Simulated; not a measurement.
# Cl2Hg2Mn2, PBE +U with spin-orbit coupling: a self-consistent calculation at fixed positions

Program: an electronic-structure code (development build), plane waves with its own PAW datasets. The cell is a known structure type with other elements put in, then strained and with its atoms displaced. It was generated, and needn't be a real material.

## Input

Lengths are in Å, energies in eV and positions fractional. Keys for the starting density, mixing and convergence are left out.

```yaml
crystal:
  lattice:
    - [4.267329, -0.077163, -0.03635]
    - [-0.077163, 4.166663, -0.108806]
    - [-0.074203, -0.222112, 8.455595]
  atoms:
    - { symbol: Cl, position: [0.945378, 0.510466, 0.152043] }
    - { symbol: Cl, position: [0.510029, 0.020924, 0.867714] }
    - { symbol: Hg, position: [0.985843, 0.48457, 0.648536] }
    - { symbol: Hg, position: [0.487056, 0.022677, 0.345887] }
    - { symbol: Mn, position: [0.940925, 0.017182, 0.013915], spin: 4.5, spin_axis: [-0.00877, -0.02626, 0.99962] }
    - { symbol: Mn, position: [0.512676, 0.537012, 0.002344], spin: 4.5, spin_axis: [-0.00877, -0.02626, 0.99962] }
kpoints:
  mp_grid: { grid: [4, 4, 2], shift: [0.0, 0.5, 0.5] }
magnetization:
  noncollinear: true
  spin_orbit: true
scf:
  occupations: { method: gaussian, width: 0.0108 }
hamiltonian:
  pseudopotentials: { kind: paw_fr }
  xc: pbe
  hubbard:
    projectors: all-electron-ortho-atomic
    sites: [{ species: Mn, l: d, u_eff: 6.03 }]
basis:
  ecutwfc: 420
```

## Result

- Free energy: -37660.9342 eV per cell, -6276.8224 eV per atom (its zero depends on the PAW datasets)
- Energy extrapolated to zero smearing: -37660.9342 eV per cell
- Valence electrons: 84
- k-points at the start of the run: 32
- Spin: spinor wavefunctions
- Total spin moment of the cell: about (0.0, -0.1, 0.0) μB

Electrons near each atom are the smooth valence density's integral over a sphere (radii in Å: Cl 1.28, Hg 1.40, Mn 1.40). The spheres may overlap, only waves up to 11 Å⁻¹ are summed, and the values aren't ionic charges. The spin moments are the program's own, under a smooth weight round each atom that overlaps its neighbours', so an atom can show some of a neighbour's spin and they needn't add up to the total.

| Atom | Electrons | Spin moment (x, y, z), μB |
|---|---|---|
| Cl 1 | 6.40 | 0.00, 0.00, 0.00 |
| Cl 2 | 6.41 | -0.01, 0.00, -0.01 |
| Hg 3 | 18.47 | 0.00, 0.00, 0.00 |
| Hg 4 | 18.49 | 0.00, 0.00, 0.00 |
| Mn 5 | 14.48 | -2.56, 0.06, -2.10 |
| Mn 6 | 14.45 | 2.52, -0.10, 2.12 |

Eigenvalues of the Hubbard occupation matrices (spin and orbital together):

- Mn 5 3d: 0.02 0.03 0.04 0.06 0.92 0.96 0.97 0.98 0.98 0.99
- Mn 6 3d: 0.02 0.03 0.04 0.05 0.94 0.96 0.97 0.97 0.98 0.99

Long-wave Fourier components of the smooth valence density, as its integral over the cell times exp(-iG·r), in electrons:

| h k l | d, Å | Re | Im |
|---|---|---|---|
| 0 0 1 | 8.446 | 14.5 | -2.32 |
| 1 0 0 | 4.265 | -1.10 | 7.59 |
| 0 0 2 | 4.223 | 12.1 | -2.59 |
| 0 1 0 | 4.160 | 0.15 | -2.51 |
| 1 0 -1 | 3.836 | -1.22 | -10.1 |
| 0 1 -1 | 3.813 | 1.02 | 20.9 |
| 1 0 1 | 3.778 | -2.41 | 22.5 |
| 0 1 1 | 3.656 | 1.13 | -14.2 |
| 0 1 -2 | 3.045 | -1.04 | -26.9 |
| 1 -1 0 | 3.035 | -12.0 | 2.13 |
| 1 0 -2 | 3.029 | -4.44 | 36.1 |
| 1 0 2 | 2.973 | 2.82 | -27.1 |
| 1 1 0 | 2.924 | -11.1 | -2.27 |
| 0 1 2 | 2.888 | 1.19 | 29.8 |

This state isn't known to be the ground state.
